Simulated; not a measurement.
# Ni2P2, PBE: a self-consistent calculation at fixed positions

Program: an electronic-structure code (development build), plane waves with its own PAW datasets. The cell is a known structure type with other elements put in, at an estimated volume. It was generated, and needn't be a real material.

## Input

Lengths are in Å, energies in eV and positions fractional. Keys for the starting density, mixing and convergence are left out.

```yaml
crystal:
  lattice:
    - [0.0, 3.157592, 0.0]
    - [3.157592, 0.0, 0.0]
    - [1.578796, 1.578796, -5.403518]
  atoms:
    - { symbol: Ni, position: [0.0, 0.0, 0.0], spin: 1.27, spin_axis: [-0.18497, 0.97922, -0.08317] }
    - { symbol: Ni, position: [0.75, 0.25, 0.5], spin: 1.27, spin_axis: [-0.19244, -0.34829, -0.91742] }
    - { symbol: P, position: [0.5, 0.5, 0.0] }
    - { symbol: P, position: [0.25, 0.75, 0.5] }
kpoints:
  mp_grid: { grid: [6, 6, 4], shift: [0.0, 0.0, 0.5] }
magnetization:
  noncollinear: true
  spin_orbit: false
scf:
  occupations: { method: fermi_dirac, width: 0.0803 }
hamiltonian:
  pseudopotentials: { kind: paw }
  xc: pbe
basis:
  ecutwfc: 420
```

## Result

The moments were held by a constraint that the input above leaves out: spin_locking {"lock_directions": true}.

- Free energy: -13189.9178 eV per cell, -3297.4795 eV per atom (its zero depends on the PAW datasets)
- Energy extrapolated to zero smearing: -13189.8779 eV per cell
- Valence electrons: 46
- k-points at the start of the run: 42
- Spin: spinor wavefunctions, with every site's spin moment under 0.01 μB

Electrons near each atom are the smooth valence density's integral over a sphere (radii in Å: Ni 1.38, P 1.39). The spheres may overlap, only waves up to 11 Å⁻¹ are summed, and the values aren't ionic charges.

| Atom | Electrons |
|---|---|
| Ni 1 | 18.06 |
| Ni 2 | 18.06 |
| P 3 | 4.78 |
| P 4 | 4.78 |

Long-wave Fourier components of the smooth valence density, as its integral over the cell times exp(-iG·r), in electrons:

| h k l | d, Å | Re | Im |
|---|---|---|---|
| 0 1 0 | 3.031 | 11.9 | -11.9 |
| 0 1 1 | 3.031 | 11.9 | 11.9 |
| 1 0 0 | 3.031 | 11.9 | 11.9 |
| 1 0 1 | 3.031 | 11.9 | -11.9 |
| 0 0 2 | 2.702 | 28.6 | 0.00 |
| 0 1 2 | 2.374 | 11.0 | -11.0 |
| 0 1 -1 | 2.374 | 11.0 | 11.0 |
| 1 0 2 | 2.374 | 11.0 | 11.0 |
| 1 0 -1 | 2.374 | 11.0 | -11.0 |
| 1 1 0 | 2.063 | 22.2 | 0.00 |
| 1 1 2 | 2.063 | 22.2 | 0.00 |
| 1 -1 1 | 2.063 | 22.2 | 0.00 |
| 1 -1 -1 | 2.063 | 22.2 | 0.00 |
| 0 1 3 | 1.784 | 9.34 | 9.34 |
